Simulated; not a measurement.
# Ho3Br3S3, a composed functional: a self-consistent calculation at fixed positions

Program: an electronic-structure code (development build), plane waves with its own PAW datasets. The cell is a known structure type with other elements put in, then strained and with its atoms displaced. It was generated, and needn't be a real material.

## Input

Lengths are in Å, energies in eV and positions fractional. Keys for the starting density, mixing and convergence are left out.

```yaml
crystal:
  lattice:
    - [7.627834, -0.078247, -0.008052]
    - [-3.881681, 6.75171, 0.099068]
    - [-0.004757, 0.064836, 4.507624]
  atoms:
    - { symbol: Ho, position: [0.598933, 0.007581, 0.040179] }
    - { symbol: Ho, position: [0.414136, 0.441128, 0.944585] }
    - { symbol: Ho, position: [0.001446, 0.583816, 0.05705] }
    - { symbol: Br, position: [0.332002, 0.668887, 0.481877] }
    - { symbol: Br, position: [0.650843, 0.347102, 0.503542] }
    - { symbol: Br, position: [0.023446, 0.004024, 0.999702] }
    - { symbol: S, position: [0.239128, 0.992952, 0.528071] }
    - { symbol: S, position: [0.710763, 0.714674, 0.442243] }
    - { symbol: S, position: [0.017879, 0.300729, 0.45921] }
kpoints:
  mp_grid: { grid: [3, 3, 4], shift: [0.0, 0.5, 0.5] }
magnetization:
  spin_polarized: false
scf:
  occupations: { method: fermi_dirac, width: 0.0154 }
  lower_state_search: standard
hamiltonian:
  pseudopotentials: { kind: paw }
  xc: { exchange: r2scan, correlation: pbesol }
basis:
  ecutwfc: 500
```

## Result

- Free energy: -45146.0974 eV per cell, -5016.2330 eV per atom (its zero depends on the PAW datasets)
- Energy extrapolated to zero smearing: -45146.0497 eV per cell
- Valence electrons: 102
- k-points at the start of the run: 18
- Spin: not polarised

Electrons near each atom are the smooth valence density's integral over a sphere (radii in Å: Ho 1.40, Br 1.40, S 1.32). The spheres may overlap, only waves up to 11 Å⁻¹ are summed, and the values aren't ionic charges.

| Atom | Electrons |
|---|---|
| Ho 1 | 18.71 |
| Ho 2 | 18.75 |
| Ho 3 | 18.76 |
| Br 4 | 6.22 |
| Br 5 | 6.19 |
| Br 6 | 6.09 |
| S 7 | 5.13 |
| S 8 | 5.25 |
| S 9 | 5.25 |

Long-wave Fourier components of the smooth valence density, as its integral over the cell times exp(-iG·r), in electrons:

| h k l | d, Å | Re | Im |
|---|---|---|---|
| 0 1 0 | 6.710 | -12.7 | 2.27 |
| 1 -1 0 | 6.689 | -8.25 | 2.85 |
| 1 0 0 | 6.574 | -8.55 | -0.83 |
| 0 0 1 | 4.506 | 30.0 | -6.70 |
| 1 -2 0 | 3.893 | -13.0 | 15.9 |
| 1 1 0 | 3.825 | -8.41 | 20.3 |
| 2 -1 0 | 3.813 | -13.0 | -24.8 |
| 0 1 1 | 3.791 | 0.83 | -1.66 |
| 1 -1 -1 | 3.765 | -6.74 | -8.90 |
| 1 0 1 | 3.739 | 1.50 | -5.88 |
| 1 -1 1 | 3.711 | -5.44 | 15.5 |
| 1 0 -1 | 3.695 | -10.9 | 8.47 |
| 0 1 -1 | 3.692 | -9.74 | 3.54 |
| 0 2 0 | 3.355 | 30.6 | -3.24 |

This state isn't known to be the ground state.
